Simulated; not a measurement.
# TiSe2, a composed functional: a self-consistent calculation at fixed positions

Program: an electronic-structure code (development build), plane waves with its own PAW datasets. The cell is strained, with displaced atoms. It was generated, and needn't be a real material.

## Input

Lengths are in Å, energies in eV and positions fractional. Keys for the starting density, mixing and convergence are left out.

```yaml
crystal:
  lattice:
    - [3.564314, 0.116454, 0.039047]
    - [-1.681304, 3.093168, 0.066258]
    - [0.0663, 0.168185, 5.817347]
  atoms:
    - { symbol: Ti, position: [0.003209, 0.009372, 0.980625], spin: 1.0 }
    - { symbol: Se, position: [0.344237, 0.674637, 0.25659] }
    - { symbol: Se, position: [0.637057, 0.325572, 0.73931] }
kpoints:
  mp_grid: { grid: [3, 4, 2], shift: [0, 0, 0] }
magnetization:
  spin_polarized: true
scf:
  occupations: { method: fermi_dirac }
hamiltonian:
  pseudopotentials: { kind: paw }
  xc:
    exchange: pbe
    correlation: pbe
    exx: [{ coeff: 0.17, omega: 0.807 }, { coeff: 0.125 }]
basis:
  ecutwfc: 420
```

## Result

The hybrid ran on the mesh above. Its free energy and density were then corrected to a 6×6×3 mesh, by adding the change that a PBE run showed between the two meshes.

- Free energy: -13442.6268 eV per cell, -4480.8756 eV per atom (its zero depends on the PAW datasets)
- Valence electrons: 44
- k-points at the start of the run: 14
- Spin: collinear
- Total spin moment of the cell: about 0.2 μB

Electrons near each atom are the smooth valence density's integral over a sphere (radii in Å: Ti 1.40, Se 1.40). The spheres may overlap, only waves up to 11 Å⁻¹ are summed, and the values aren't ionic charges. The spin moments are the program's own, from other spheres that don't overlap.

| Atom | Electrons | Spin moment, μB |
|---|---|---|
| Ti 1 | 10.92 | 0.21 |
| Se 2 | 15.00 | -0.03 |
| Se 3 | 15.13 | -0.02 |

Long-wave Fourier components of the smooth valence density, as its integral over the cell times exp(-iG·r), in electrons:

| h k l | d, Å | Re | Im |
|---|---|---|---|
| 0 0 1 | 5.810 | 8.53 | 1.18 |
| 1 0 0 | 3.185 | -6.17 | -0.96 |
| 0 1 0 | 3.143 | -2.78 | -0.45 |
| 1 -1 0 | 3.015 | -2.20 | -0.28 |
| 0 0 2 | 2.905 | -14.4 | 1.15 |
| 1 0 1 | 2.848 | -9.20 | -0.47 |
| 0 1 1 | 2.830 | 26.0 | 0.65 |
| 1 0 -1 | 2.740 | 23.4 | -0.14 |
| 0 1 -1 | 2.703 | -11.1 | -0.95 |
| 1 -1 -1 | 2.687 | -11.2 | -1.37 |
| 1 -1 1 | 2.666 | 24.8 | 2.35 |
| 1 0 2 | 2.196 | 16.8 | 2.13 |
| 0 1 2 | 2.194 | 11.4 | 1.18 |
| 1 -1 -2 | 2.102 | 13.5 | -0.74 |

This state isn't known to be the ground state.
